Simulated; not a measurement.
# Li4Pt6Si4, PBE: a self-consistent calculation at fixed positions

Program: an electronic-structure code (development build), plane waves with its own PAW datasets. The cell is a known structure type with other elements put in, at an estimated volume. It was generated, and needn't be a real material.

## Input

Lengths are in Å, energies in eV and positions fractional. Keys for the starting density, mixing and convergence are left out.

```yaml
crystal:
  lattice:
    - [6.125127, 0.0, 0.0]
    - [0.0, 8.374487, 0.0]
    - [0.0, 0.0, 3.890336]
  atoms:
    - { symbol: Li, position: [0.391, 0.16984, 0.0] }
    - { symbol: Li, position: [0.609, 0.83016, 0.0] }
    - { symbol: Li, position: [0.891, 0.33016, 0.0] }
    - { symbol: Li, position: [0.109, 0.66984, 0.0] }
    - { symbol: Pt, position: [0.19141, 0.41333, 0.5] }
    - { symbol: Pt, position: [0.80859, 0.58667, 0.5] }
    - { symbol: Pt, position: [0.69141, 0.08667, 0.5] }
    - { symbol: Pt, position: [0.30859, 0.91333, 0.5] }
    - { symbol: Pt, position: [0.0, 0.0, 0.0] }
    - { symbol: Pt, position: [0.5, 0.5, 0.0] }
    - { symbol: Si, position: [0.0753, 0.1501, 0.5] }
    - { symbol: Si, position: [0.9247, 0.8499, 0.5] }
    - { symbol: Si, position: [0.5753, 0.3499, 0.5] }
    - { symbol: Si, position: [0.4247, 0.6501, 0.5] }
kpoints:
  mp_grid: { grid: [3, 2, 5], shift: [0.0, 0.0, 0.0] }
magnetization:
  spin_polarized: false
scf:
  occupations: { method: fermi_dirac, width: 0.1147 }
  lower_state_search: "off"
hamiltonian:
  pseudopotentials: { kind: paw }
  xc: pbe
basis:
  ecutwfc: 420
```

## Result

- Free energy: -78508.0827 eV per cell, -5607.7202 eV per atom (its zero depends on the PAW datasets)
- Energy extrapolated to zero smearing: -78507.9350 eV per cell
- Valence electrons: 136
- k-points at the start of the run: 12
- Spin: not polarised

Electrons near each atom are the smooth valence density's integral over a sphere (radii in Å: Li 1.40, Pt 1.40, Si 1.40). The spheres may overlap, only waves up to 11 Å⁻¹ are summed, and the values aren't ionic charges.

| Atom | Electrons |
|---|---|
| Li 1 | 2.93 |
| Li 2 | 2.93 |
| Li 3 | 2.93 |
| Li 4 | 2.93 |
| Pt 5 | 17.23 |
| Pt 6 | 17.23 |
| Pt 7 | 17.23 |
| Pt 8 | 17.23 |
| Pt 9 | 17.45 |
| Pt 10 | 17.45 |
| Si 11 | 4.15 |
| Si 12 | 4.15 |
| Si 13 | 4.15 |
| Si 14 | 4.15 |

Long-wave Fourier components of the smooth valence density, as its integral over the cell times exp(-iG·r), in electrons:

| h k l | d, Å | Re | Im |
|---|---|---|---|
| 1 1 0 | 4.944 | 12.8 | 0.00 |
| 1 -1 0 | 4.944 | 12.8 | 0.00 |
| 0 2 0 | 4.187 | 45.4 | 0.00 |
| 0 0 1 | 3.890 | -25.0 | 0.00 |
| 1 2 0 | 3.457 | 33.6 | 0.00 |
| 1 -2 0 | 3.457 | -33.6 | 0.00 |
| 2 0 0 | 3.063 | -6.65 | 0.00 |
| 1 1 1 | 3.057 | 30.4 | 0.00 |
| 1 1 -1 | 3.057 | 30.4 | 0.00 |
| 1 -1 1 | 3.057 | 30.4 | 0.00 |
| 1 -1 -1 | 3.057 | 30.4 | 0.00 |
| 2 1 0 | 2.876 | -10.8 | 0.00 |
| 2 -1 0 | 2.876 | 10.8 | 0.00 |
| 0 2 1 | 2.850 | -1.02 | 0.00 |

This state isn't known to be the ground state.
